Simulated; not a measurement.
# LuZn, PBE: a self-consistent calculation at fixed positions

Program: an electronic-structure code (development build), plane waves with its own PAW datasets. The cell matches entry 1523860 of the Crystallography Open Database, at 0.978 times its volume per atom.

## Input

Lengths are in Å, energies in eV and positions fractional. Keys for the starting density, mixing and convergence are left out.

```yaml
crystal:
  lattice:
    - [3.464954, 0.0, 0.0]
    - [0.0, 3.464954, 0.0]
    - [0.0, 0.0, 3.464954]
  atoms:
    - { symbol: Lu, position: [0.0, 0.0, 0.0] }
    - { symbol: Zn, position: [0.5, 0.5, 0.5] }
kpoints:
  mp_grid: { grid: [5, 5, 5], shift: [0.5, 0.5, 0.5] }
magnetization:
  spin_polarized: false
scf:
  occupations: { method: fermi_dirac }
  lower_state_search: "off"
hamiltonian:
  pseudopotentials: { kind: paw }
  xc: pbe
basis:
  ecutwfc: 420
```

## Result

- Free energy: -18052.1546 eV per cell, -9026.0773 eV per atom (its zero depends on the PAW datasets)
- Energy extrapolated to zero smearing: -18052.1263 eV per cell
- Valence electrons: 37
- k-points at the start of the run: 10
- Spin: not polarised

Electrons near each atom are the smooth valence density's integral over a sphere (radii in Å: Lu 1.40, Zn 1.40). The spheres may overlap, only waves up to 11 Å⁻¹ are summed, and the values aren't ionic charges.

| Atom | Electrons |
|---|---|
| Lu 1 | 22.84 |
| Zn 2 | 11.31 |

Long-wave Fourier components of the smooth valence density, as its integral over the cell times exp(-iG·r), in electrons:

| h k l | d, Å | Re | Im |
|---|---|---|---|
| 0 0 1 | 3.465 | 9.39 | 0.00 |
| 0 1 0 | 3.465 | 9.39 | 0.00 |
| 1 0 0 | 3.465 | 9.39 | 0.00 |
| 0 1 1 | 2.450 | 22.4 | 0.00 |
| 0 1 -1 | 2.450 | 22.4 | 0.00 |
| 1 0 1 | 2.450 | 22.4 | 0.00 |
| 1 0 -1 | 2.450 | 22.4 | 0.00 |
| 1 1 0 | 2.450 | 22.4 | 0.00 |
| 1 -1 0 | 2.450 | 22.4 | 0.00 |
| 1 1 1 | 2.001 | 6.35 | 0.00 |
| 1 1 -1 | 2.001 | 6.35 | 0.00 |
| 1 -1 1 | 2.001 | 6.35 | 0.00 |
| 1 -1 -1 | 2.001 | 6.35 | 0.00 |
| 0 0 2 | 1.732 | 16.2 | 0.00 |

This state isn't known to be the ground state.
